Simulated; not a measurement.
# Yb10Au2P4, r2SCAN: a self-consistent calculation at fixed positions

Program: an electronic-structure code (development build), plane waves with its own PAW datasets. The cell is a known structure type with other elements put in, then strained and with its atoms displaced. It was generated, and needn't be a real material.

## Input

Lengths are in Å, energies in eV and positions fractional. Keys for the starting density, mixing and convergence are left out.

```yaml
crystal:
  lattice:
    - [5.156726, 0.004794, -0.008634]
    - [-2.574211, 4.465999, -0.012018]
    - [-0.028672, -0.062639, 17.176151]
  atoms:
    - { symbol: Yb, position: [0.330187, 0.686065, 0.551633] }
    - { symbol: Yb, position: [0.662171, 0.337228, 0.056434] }
    - { symbol: Yb, position: [0.318708, 0.676993, 0.944455] }
    - { symbol: Yb, position: [0.674659, 0.363548, 0.452217] }
    - { symbol: Yb, position: [0.983082, 0.019044, 0.145355] }
    - { symbol: Yb, position: [0.012161, 0.010546, 0.646348] }
    - { symbol: Yb, position: [0.003616, 0.021329, 0.36033] }
    - { symbol: Yb, position: [0.992115, 0.014634, 0.855021] }
    - { symbol: Yb, position: [0.352938, 0.690851, 0.75308] }
    - { symbol: Yb, position: [0.676381, 0.375233, 0.255971] }
    - { symbol: Au, position: [0.336287, 0.67321, 0.250065] }
    - { symbol: Au, position: [0.690826, 0.31918, 0.750418] }
    - { symbol: P, position: [0.352845, 0.689651, 0.377367] }
    - { symbol: P, position: [0.680172, 0.335628, 0.88525] }
    - { symbol: P, position: [0.363005, 0.67018, 0.130985] }
    - { symbol: P, position: [0.684502, 0.360825, 0.626605] }
kpoints:
  mp_grid: { grid: [4, 4, 1], shift: [0.5, 0.5, 0.5] }
magnetization:
  spin_polarized: false
scf:
  occupations: { method: fermi_dirac }
  lower_state_search: standard
hamiltonian:
  pseudopotentials: { kind: paw }
  xc: r2scan
basis:
  ecutwfc: 500
```

## Result

- Free energy: -167429.5245 eV per cell, -10464.3453 eV per atom (its zero depends on the PAW datasets)
- Energy extrapolated to zero smearing: -167429.1898 eV per cell
- Valence electrons: 298
- k-points at the start of the run: 8
- Spin: not polarised

Electrons near each atom are the smooth valence density's integral over a sphere (radii in Å: Yb 1.40, Au 1.40, P 1.39). The spheres may overlap, only waves up to 11 Å⁻¹ are summed, and the values aren't ionic charges.

| Atom | Electrons |
|---|---|
| Yb 1 | 22.05 |
| Yb 2 | 22.05 |
| Yb 3 | 22.05 |
| Yb 4 | 22.06 |
| Yb 5 | 22.09 |
| Yb 6 | 22.07 |
| Yb 7 | 22.07 |
| Yb 8 | 22.08 |
| Yb 9 | 22.15 |
| Yb 10 | 22.14 |
| Au 11 | 18.49 |
| Au 12 | 18.31 |
| P 13 | 4.81 |
| P 14 | 4.65 |
| P 15 | 5.13 |
| P 16 | 4.89 |

Long-wave Fourier components of the smooth valence density, as its integral over the cell times exp(-iG·r), in electrons:

| h k l | d, Å | Re | Im |
|---|---|---|---|
| 0 0 1 | 17.176 | -1.42 | 0.75 |
| 0 0 2 | 8.588 | -30.8 | 2.03 |
| 0 0 3 | 5.725 | -3.72 | -1.06 |
| 1 0 0 | 4.470 | 1.21 | 4.23 |
| 0 1 0 | 4.468 | -1.86 | 0.66 |
| 1 -1 0 | 4.463 | -3.47 | 4.53 |
| 1 0 -1 | 4.333 | -23.5 | -0.19 |
| 0 1 -1 | 4.332 | 22.7 | -11.3 |
| 1 -1 1 | 4.320 | -24.3 | -4.02 |
| 1 0 1 | 4.319 | 22.7 | 2.15 |
| 1 -1 -1 | 4.319 | 20.1 | 13.8 |
| 0 1 1 | 4.317 | -19.2 | 7.43 |
| 0 0 4 | 4.294 | 6.18 | -0.61 |
| 0 1 -2 | 3.976 | -13.4 | 2.02 |

This state isn't known to be the ground state.
